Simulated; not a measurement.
# Be2Cu2, a composed functional: a self-consistent calculation at fixed positions

Program: an electronic-structure code (development build), plane waves with its own PAW datasets. The cell is strained, with displaced atoms. It was generated, and needn't be a real material.

## Input

Lengths are in Å, energies in eV and positions fractional. Keys for the starting density, mixing and convergence are left out.

```yaml
crystal:
  lattice:
    - [2.722941, -0.011607, -2.669696]
    - [0.021391, 2.578369, 0.032997]
    - [2.592645, 0.054388, 2.5394]
  atoms:
    - { symbol: Be, position: [0.012606, 0.991253, 0.998601] }
    - { symbol: Be, position: [0.499152, 0.985315, 0.514574] }
    - { symbol: Cu, position: [0.002332, 0.50948, 0.49633] }
    - { symbol: Cu, position: [0.491637, 0.518522, 0.994962] }
kpoints:
  mp_grid: { grid: [3, 5, 4], shift: [0, 0, 0] }
magnetization:
  spin_polarized: false
scf:
  occupations: { method: fermi_dirac }
hamiltonian:
  pseudopotentials: { kind: paw }
  xc: { preset: r2scan0, exx: 0.389 }
basis:
  ecutwfc: 500
```

## Result

The hybrid ran on the mesh above. Its free energy and density were then corrected to a 5×7×5 mesh, by adding the change that an r2SCAN run showed between the two meshes.

- Free energy: -13442.4182 eV per cell, -3360.6046 eV per atom (its zero depends on the PAW datasets)
- Valence electrons: 42
- k-points at the start of the run: 31
- Spin: not polarised

Electrons near each atom are the smooth valence density's integral over a sphere (radii in Å: Be 1.31, Cu 1.40). The spheres may overlap, only waves up to 11 Å⁻¹ are summed, and the values aren't ionic charges.

| Atom | Electrons |
|---|---|
| Be 1 | 2.43 |
| Be 2 | 2.43 |
| Cu 3 | 19.29 |
| Cu 4 | 19.30 |

Long-wave Fourier components of the smooth valence density, as the integral over the cell of the density times exp(-iG·r), in electrons:

| h k l | d, Å | Re | Im |
|---|---|---|---|
| 1 0 0 | 3.812 | 0.02 | -1.17 |
| 0 0 1 | 3.627 | 0.00 | 0.23 |
| 1 0 1 | 2.655 | -26.7 | -1.37 |
| 1 0 -1 | 2.602 | -26.5 | 0.24 |
| 0 1 0 | 2.578 | -26.3 | 2.47 |
| 1 -1 0 | 2.142 | -0.17 | 1.48 |
| 0 1 1 | 2.131 | 0.03 | 0.58 |
| 1 1 0 | 2.129 | 0.01 | 0.10 |
| 0 1 -1 | 2.072 | 0.09 | 0.75 |
| 2 0 0 | 1.906 | 21.9 | 0.83 |
| 1 1 1 | 1.866 | 21.5 | -0.90 |
| 1 -1 -1 | 1.855 | 21.3 | 1.70 |
| 1 -1 1 | 1.834 | 20.9 | 2.84 |
| 0 0 2 | 1.814 | 20.9 | 1.15 |

This state isn't known to be the ground state.
